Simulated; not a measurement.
# Nd4Si4Ru4, PBE: a self-consistent calculation at fixed positions

Program: an electronic-structure code (development build), plane waves with its own PAW datasets. The cell is a slab in vacuum. It was generated, and needn't be a real material.

## Input

Lengths are in Å, energies in eV and positions fractional. Keys for the starting density, mixing and convergence are left out.

```yaml
crystal:
  lattice:
    - [6.774247, 0.0, 0.0]
    - [0.003049, -4.174488, 0.0]
    - [0.0, 0.0, 23.41408907]
  atoms:
    - { symbol: Nd, position: [0.70031, 0.240437, 0.36616369] }
    - { symbol: Nd, position: [0.65369, 0.28147, 0.54293124] }
    - { symbol: Nd, position: [0.355292, 0.744641, 0.46184581] }
    - { symbol: Nd, position: [0.329951, 0.78837, 0.63233715] }
    - { symbol: Si, position: [0.198572, 0.288433, 0.36302929] }
    - { symbol: Si, position: [0.158596, 0.290208, 0.54968245] }
    - { symbol: Si, position: [0.827127, 0.728404, 0.45984197] }
    - { symbol: Si, position: [0.789191, 0.720011, 0.63697072] }
    - { symbol: Ru, position: [0.986911, 0.2493, 0.45885242] }
    - { symbol: Ru, position: [0.975365, 0.229162, 0.6363943] }
    - { symbol: Ru, position: [0.032763, 0.758663, 0.36915625] }
    - { symbol: Ru, position: [0.968154, 0.701761, 0.54769675] }
kpoints:
  mp_grid: { grid: [3, 4, 1], shift: [0.0, 0.0, 0.0] }
magnetization:
  spin_polarized: false
scf:
  occupations: { method: fermi_dirac }
  lower_state_search: "off"
hamiltonian:
  pseudopotentials: { kind: paw }
  xc: pbe
efield:
  axis: 3
  dipole_correction: true
basis:
  ecutwfc: 420
```

## Result

- Free energy: -55378.1793 eV per cell, -4614.8483 eV per atom (its zero depends on the PAW datasets)
- Energy extrapolated to zero smearing: -55376.9587 eV per cell
- Valence electrons: 136
- k-points at the start of the run: 7
- Spin: not polarised

Electrons near each atom are the smooth valence density's integral over a sphere (radii in Å: Nd 1.40, Si 1.40, Ru 1.40). The spheres may overlap, only waves up to 11 Å⁻¹ are summed, and the values aren't ionic charges.

| Atom | Electrons |
|---|---|
| Nd 1 | 11.54 |
| Nd 2 | 11.66 |
| Nd 3 | 11.54 |
| Nd 4 | 11.52 |
| Si 5 | 3.44 |
| Si 6 | 4.00 |
| Si 7 | 4.02 |
| Si 8 | 3.49 |
| Ru 9 | 15.44 |
| Ru 10 | 15.19 |
| Ru 11 | 15.23 |
| Ru 12 | 15.63 |

Long-wave Fourier components of the smooth valence density, as the integral over the cell of the density times exp(-iG·r), in electrons:

| h k l | d, Å | Re | Im |
|---|---|---|---|
| 0 0 1 | 23.414 | -109 | 1.54 |
| 0 0 2 | 11.707 | 48.4 | -2.05 |
| 0 0 3 | 7.805 | 7.39 | 1.45 |
| 1 0 0 | 6.774 | 38.9 | 4.82 |
| 1 0 1 | 6.507 | -27.4 | -5.03 |
| 1 0 -1 | 6.507 | -34.0 | -3.70 |
| 1 0 2 | 5.863 | 9.25 | 4.44 |
| 1 0 -2 | 5.863 | 14.3 | 2.13 |
| 0 0 4 | 5.854 | -28.2 | -0.55 |
| 1 0 3 | 5.116 | 2.12 | -3.31 |
| 1 0 -3 | 5.116 | 9.12 | -0.98 |
| 0 0 5 | 4.683 | 13.9 | 0.17 |
| 1 0 4 | 4.429 | -0.01 | 1.76 |
| 1 0 -4 | 4.429 | -23.9 | 0.85 |

This state isn't known to be the ground state. Spin polarisation was switched off, and a magnetic state may lie much lower.
